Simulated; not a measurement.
# YbMn2Sb2, PBE: a self-consistent calculation at fixed positions

Program: an electronic-structure code (development build), plane waves with its own PAW datasets. The cell is strained, with displaced atoms. It was generated, and needn't be a real material.

## Input

Lengths are in Å, energies in eV and positions fractional. Keys for the starting density, mixing and convergence are left out.

```yaml
crystal:
  lattice:
    - [4.508609, 0.095786, -0.008775]
    - [-2.171352, 3.961763, -0.026196]
    - [-0.014435, -0.058094, 7.397472]
  atoms:
    - { symbol: Yb, position: [0.999854, 0.995715, 0.989748], spin: 1, spin_axis: [0.44609, 0.00248, 0.89498] }
    - { symbol: Mn, position: [0.342672, 0.662707, 0.620753], spin: 4.5, spin_axis: [0.44813, 0.01649, -0.89382] }
    - { symbol: Mn, position: [0.651666, 0.319714, 0.372108], spin: 4.5, spin_axis: [0.44609, 0.00248, 0.89498] }
    - { symbol: Sb, position: [0.344249, 0.657314, 0.259117] }
    - { symbol: Sb, position: [0.667998, 0.338047, 0.733789] }
kpoints:
  mp_grid: { grid: [5, 5, 3], shift: [0.0, 0.5, 0.5] }
magnetization:
  noncollinear: true
  spin_orbit: false
scf:
  occupations: { method: fermi_dirac }
hamiltonian:
  pseudopotentials: { kind: paw }
  xc: pbe
basis:
  ecutwfc: 420
```

## Result

- Free energy: -34562.8783 eV per cell, -6912.5757 eV per atom (its zero depends on the PAW datasets)
- Energy extrapolated to zero smearing: -34562.8155 eV per cell
- Valence electrons: 84
- k-points at the start of the run: 38
- Spin: spinor wavefunctions
- Total spin moment of the cell: about (0.0, 0.0, 0.0) μB

Electrons near each atom are the smooth valence density's integral over a sphere (radii in Å: Yb 1.40, Mn 1.40, Sb 1.40). The spheres may overlap, only waves up to 11 Å⁻¹ are summed, and the values aren't ionic charges. The spin moments are the program's own, under a smooth weight round each atom that overlaps its neighbours', so an atom can show some of a neighbour's spin and they needn't add up to the total.

| Atom | Electrons | Spin moment (x, y, z), μB |
|---|---|---|
| Yb 1 | 21.94 | 0.00, 0.00, -0.01 |
| Mn 2 | 14.07 | 0.00, 0.03, -3.60 |
| Mn 3 | 14.06 | 0.01, -0.03, 3.62 |
| Sb 4 | 13.29 | 0.00, 0.00, 0.01 |
| Sb 5 | 13.30 | 0.00, 0.00, -0.01 |

Long-wave Fourier components of the smooth valence density, as its integral over the cell times exp(-iG·r), in electrons:

| h k l | d, Å | Re | Im |
|---|---|---|---|
| 0 0 1 | 7.397 | 0.12 | 0.93 |
| 0 1 0 | 4.007 | -4.17 | -0.28 |
| 1 0 0 | 4.000 | -6.09 | 0.22 |
| 1 -1 0 | 3.859 | -1.44 | 0.41 |
| 0 0 2 | 3.698 | -2.17 | 1.45 |
| 0 1 -1 | 3.546 | 23.3 | 0.16 |
| 1 0 -1 | 3.534 | 31.7 | -2.21 |
| 1 0 1 | 3.503 | 23.6 | 2.32 |
| 0 1 1 | 3.501 | 29.1 | 1.78 |
| 1 -1 1 | 3.428 | 29.3 | 0.21 |
| 1 -1 -1 | 3.415 | 21.6 | -1.57 |
| 0 1 -2 | 2.739 | 9.16 | -2.10 |
| 1 0 -2 | 2.730 | 37.6 | -2.93 |
| 1 0 2 | 2.701 | 9.90 | 1.06 |

This state isn't known to be the ground state.
